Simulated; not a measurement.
# Ni3O7SmBa2, r2SCAN: a self-consistent calculation at fixed positions

Program: an electronic-structure code (development build), plane waves with its own PAW datasets. The cell is disordered. It was generated, and needn't be a real material.

## Input

Lengths are in Å, energies in eV and positions fractional. Keys for the starting density, mixing and convergence are left out.

```yaml
crystal:
  lattice:
    - [6.234574, 1.208348, -0.534245]
    - [1.39678, 5.455057, -0.855543]
    - [-0.424184, -0.629161, 5.569765]
  atoms:
    - { symbol: Ni, position: [0.95252, 0.715848, 0.603025] }
    - { symbol: O, position: [0.726843, 0.091787, 0.740514] }
    - { symbol: Sm, position: [0.313404, 0.108862, 0.587085] }
    - { symbol: O, position: [0.451271, 0.999527, 0.175996] }
    - { symbol: O, position: [0.919627, 0.494473, 0.796531] }
    - { symbol: O, position: [0.008936, 0.035904, 0.792726] }
    - { symbol: O, position: [0.669547, 0.613434, 0.571441] }
    - { symbol: Ni, position: [0.326849, 0.788561, 0.891513] }
    - { symbol: Ni, position: [0.59945, 0.631789, 0.213087] }
    - { symbol: O, position: [0.630082, 0.473736, 0.832672] }
    - { symbol: O, position: [0.886215, 0.331291, 0.974504] }
    - { symbol: Ba, position: [0.801253, 0.115102, 0.317721] }
    - { symbol: Ba, position: [0.214743, 0.479679, 0.165835] }
kpoints:
  mp_grid: { grid: [3, 4, 4], shift: [0.5, 0.0, 0.0] }
magnetization:
  spin_polarized: false
scf:
  occupations: { method: fermi_dirac }
  lower_state_search: standard
hamiltonian:
  pseudopotentials: { kind: paw }
  xc: r2scan
basis:
  ecutwfc: 500
```

## Result

- Free energy: -41681.0646 eV per cell, -3206.2357 eV per atom (its zero depends on the PAW datasets)
- Energy extrapolated to zero smearing: -41680.8963 eV per cell
- Valence electrons: 132
- k-points at the start of the run: 26
- Spin: not polarised

Electrons near each atom are the smooth valence density's integral over a sphere (radii in Å: Ni 1.38, O 0.95, Sm 1.40, Ba 1.40). The spheres may overlap, only waves up to 11 Å⁻¹ are summed, and the values aren't ionic charges.

| Atom | Electrons |
|---|---|
| Ni 1 | 17.94 |
| O 2 | 5.61 |
| Sm 3 | 13.74 |
| O 4 | 5.72 |
| O 5 | 5.61 |
| O 6 | 5.64 |
| O 7 | 5.56 |
| Ni 8 | 17.89 |
| Ni 9 | 17.99 |
| O 10 | 5.53 |
| O 11 | 5.64 |
| Ba 12 | 7.50 |
| Ba 13 | 7.57 |

Long-wave Fourier components of the smooth valence density, as its integral over the cell times exp(-iG·r), in electrons:

| h k l | d, Å | Re | Im |
|---|---|---|---|
| 1 0 0 | 5.728 | -4.69 | 6.34 |
| 0 0 1 | 5.393 | 1.34 | 17.8 |
| 0 1 0 | 5.002 | -4.77 | 24.1 |
| 1 1 0 | 4.878 | 0.31 | -23.7 |
| 1 1 -1 | 4.244 | 26.0 | -23.6 |
| 0 1 -1 | 4.157 | -4.52 | -7.73 |
| 1 0 -1 | 4.067 | -17.6 | -28.4 |
| 1 0 1 | 3.800 | -5.96 | 13.4 |
| 0 1 1 | 3.318 | -9.25 | 8.77 |
| 1 1 1 | 3.206 | 15.4 | -15.0 |
| 1 -1 0 | 3.180 | -2.64 | -12.2 |
| 2 1 0 | 3.085 | -6.22 | 32.7 |
| 2 1 -1 | 2.960 | -7.93 | 7.81 |
| 1 -1 1 | 2.873 | 0.66 | 7.54 |

This state isn't known to be the ground state.
